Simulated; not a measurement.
# BeF, PBE: a self-consistent calculation at fixed positions

Program: an electronic-structure code (development build), plane waves with its own PAW datasets. The cell is a known structure type with other elements put in, at an estimated volume. It was generated, and needn't be a real material.

## Input

Lengths are in Å, energies in eV and positions fractional. Keys for the starting density, mixing and convergence are left out.

```yaml
crystal:
  lattice:
    - [0.0, 1.963707, 1.963707]
    - [1.963707, 0.0, 1.963707]
    - [1.963707, 1.963707, 0.0]
  atoms:
    - { symbol: Be, position: [0.0, 0.0, 0.0] }
    - { symbol: F, position: [0.5, 0.5, 0.5] }
kpoints:
  mp_grid: { grid: [8, 8, 8], shift: [0.0, 0.0, 0.0] }
magnetization:
  spin_polarized: false
scf:
  occupations: { method: fermi_dirac }
  lower_state_search: "off"
hamiltonian:
  pseudopotentials: { kind: paw }
  xc: pbe
basis:
  ecutwfc: 420
```

## Result

- Free energy: -898.9209 eV per cell, -449.4605 eV per atom (its zero depends on the PAW datasets)
- Energy extrapolated to zero smearing: -898.9118 eV per cell
- Valence electrons: 9
- k-points at the start of the run: 29
- Spin: not polarised

Electrons near each atom are the smooth valence density's integral over a sphere (radii in Å: Be 1.31, F 0.96). The spheres may overlap, only waves up to 11 Å⁻¹ are summed, and the values aren't ionic charges.

| Atom | Electrons |
|---|---|
| Be 1 | 2.20 |
| F 2 | 6.77 |

Long-wave Fourier components of the smooth valence density, as its integral over the cell times exp(-iG·r), in electrons:

| h k l | d, Å | Re | Im |
|---|---|---|---|
| 0 0 1 | 2.268 | -4.33 | 0.00 |
| 0 1 0 | 2.268 | -4.33 | 0.00 |
| 1 0 0 | 2.268 | -4.33 | 0.00 |
| 1 1 1 | 2.268 | -4.33 | 0.00 |
| 0 1 1 | 1.964 | 3.87 | 0.00 |
| 1 0 1 | 1.964 | 3.87 | 0.00 |
| 1 1 0 | 1.964 | 3.87 | 0.00 |
| 1 2 1 | 1.389 | 2.27 | 0.00 |
| 2 1 1 | 1.389 | 2.27 | 0.00 |
| 0 1 -1 | 1.389 | 2.27 | 0.00 |
| 1 0 -1 | 1.389 | 2.27 | 0.00 |
| 1 1 2 | 1.389 | 2.27 | 0.00 |
| 1 -1 0 | 1.389 | 2.27 | 0.00 |
| 0 1 2 | 1.184 | -1.66 | 0.00 |

This state isn't known to be the ground state.
